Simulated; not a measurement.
# VYO3, r2SCAN: a self-consistent calculation at fixed positions

Program: an electronic-structure code (development build), plane waves with its own PAW datasets. The cell is a known structure type with other elements put in, at an estimated volume. It was generated, and needn't be a real material.

## Input

Lengths are in Å, energies in eV and positions fractional. Keys for the starting density, mixing and convergence are left out.

```yaml
crystal:
  lattice:
    - [3.83961922, 0.0, 0.0]
    - [0.0, 3.83961922, 0.0]
    - [0.0, 0.0, 3.83961922]
  atoms:
    - { symbol: V, position: [0.5, 0.5, 0.5] }
    - { symbol: "Y", position: [0.0, 0.0, 0.0] }
    - { symbol: O, position: [0.5, 0.5, 0.0] }
    - { symbol: O, position: [0.0, 0.5, 0.5] }
    - { symbol: O, position: [0.5, 0.0, 0.5] }
kpoints:
  mp_grid: { grid: [5, 5, 5], shift: [0.5, 0.5, 0.5] }
magnetization:
  spin_polarized: false
scf:
  occupations: { method: fermi_dirac }
  lower_state_search: "off"
hamiltonian:
  pseudopotentials: { kind: paw }
  xc: r2scan
basis:
  ecutwfc: 500
```

## Result

- Free energy: -8489.3513 eV per cell, -1697.8703 eV per atom (its zero depends on the PAW datasets)
- Energy extrapolated to zero smearing: -8489.2764 eV per cell
- Valence electrons: 42
- k-points at the start of the run: 10
- Spin: not polarised

Electrons near each atom are the smooth valence density's integral over a sphere (radii in Å: V 1.40, Y 1.40, O 0.95). The spheres may overlap, only waves up to 11 Å⁻¹ are summed, and the values aren't ionic charges.

| Atom | Electrons |
|---|---|
| V 1 | 13.65 |
| Y 2 | 8.60 |
| O 3 | 5.78 |
| O 4 | 5.78 |
| O 5 | 5.78 |

Long-wave Fourier components of the smooth valence density, as the integral over the cell of the density times exp(-iG·r), in electrons:

| h k l | d, Å | Re | Im |
|---|---|---|---|
| 0 0 1 | 3.840 | -8.17 | 0.00 |
| 0 1 0 | 3.840 | -8.17 | 0.00 |
| 1 0 0 | 3.840 | -8.17 | 0.00 |
| 0 1 1 | 2.715 | 8.05 | 0.00 |
| 0 1 -1 | 2.715 | 8.05 | 0.00 |
| 1 0 1 | 2.715 | 8.05 | 0.00 |
| 1 0 -1 | 2.715 | 8.05 | 0.00 |
| 1 1 0 | 2.715 | 8.05 | 0.00 |
| 1 -1 0 | 2.715 | 8.05 | 0.00 |
| 1 1 1 | 2.217 | 7.48 | 0.00 |
| 1 1 -1 | 2.217 | 7.48 | 0.00 |
| 1 -1 1 | 2.217 | 7.48 | 0.00 |
| 1 -1 -1 | 2.217 | 7.48 | 0.00 |
| 0 0 2 | 1.920 | 16.6 | 0.00 |

This state isn't known to be the ground state.
